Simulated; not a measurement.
# Dy4As4, PBE: a self-consistent calculation at fixed positions

Program: an electronic-structure code (development build), plane waves with its own PAW datasets. The cell is strained, with displaced atoms. It was generated, and needn't be a real material.

## Input

Lengths are in Å, energies in eV and positions fractional. Keys for the starting density, mixing and convergence are left out.

```yaml
crystal:
  lattice:
    - [-2.874215, 2.784499, 5.671893]
    - [2.834819, -3.134485, 5.827188]
    - [2.882861, 2.987836, -0.097346]
  atoms:
    - { symbol: Dy, position: [0.990593, 0.015969, 0.002421] }
    - { symbol: Dy, position: [0.98264, 0.519102, 0.491777] }
    - { symbol: Dy, position: [0.504808, 0.025818, 0.506531] }
    - { symbol: Dy, position: [0.479473, 0.522977, 0.999653] }
    - { symbol: As, position: [0.257301, 0.241011, 0.946605] }
    - { symbol: As, position: [0.265608, 0.73718, 0.498016] }
    - { symbol: As, position: [0.751008, 0.246022, 0.50047] }
    - { symbol: As, position: [0.75346, 0.717018, 0.002932] }
kpoints:
  mp_grid: { grid: [3, 3, 4], shift: [0.0, 0.0, 0.0] }
magnetization:
  spin_polarized: false
scf:
  occupations: { method: fermi_dirac }
  lower_state_search: "off"
hamiltonian:
  pseudopotentials: { kind: paw }
  xc: pbe
basis:
  ecutwfc: 420
```

## Result

- Free energy: -61841.4312 eV per cell, -7730.1789 eV per atom (its zero depends on the PAW datasets)
- Energy extrapolated to zero smearing: -61839.9394 eV per cell
- Valence electrons: 140
- k-points at the start of the run: 19
- Spin: not polarised

Electrons near each atom are the smooth valence density's integral over a sphere (radii in Å: Dy 1.40, As 1.40). The spheres may overlap, only waves up to 11 Å⁻¹ are summed, and the values aren't ionic charges.

| Atom | Electrons |
|---|---|
| Dy 1 | 17.86 |
| Dy 2 | 17.92 |
| Dy 3 | 17.95 |
| Dy 4 | 17.97 |
| As 5 | 14.21 |
| As 6 | 14.21 |
| As 7 | 14.23 |
| As 8 | 14.25 |

Long-wave Fourier components of the smooth valence density, as its integral over the cell times exp(-iG·r), in electrons:

| h k l | d, Å | Re | Im |
|---|---|---|---|
| 0 1 0 | 6.800 | -2.86 | -0.28 |
| 1 0 0 | 6.568 | -1.59 | 1.31 |
| 1 1 0 | 5.742 | 0.53 | -0.09 |
| 0 0 1 | 4.146 | -0.65 | 3.30 |
| 1 -1 0 | 4.107 | -0.41 | -0.40 |
| 0 1 -1 | 3.631 | -5.27 | 0.34 |
| 1 2 0 | 3.519 | 4.13 | 4.11 |
| 1 0 1 | 3.508 | 4.76 | -4.07 |
| 1 0 -1 | 3.504 | -2.86 | -0.65 |
| 0 1 1 | 3.455 | 3.24 | 2.94 |
| 1 1 -1 | 3.438 | 11.8 | -2.18 |
| 2 1 0 | 3.422 | 0.58 | -5.51 |
| 0 2 0 | 3.400 | 10.3 | -22.3 |
| 1 1 1 | 3.290 | 11.3 | -9.10 |

This state isn't known to be the ground state.
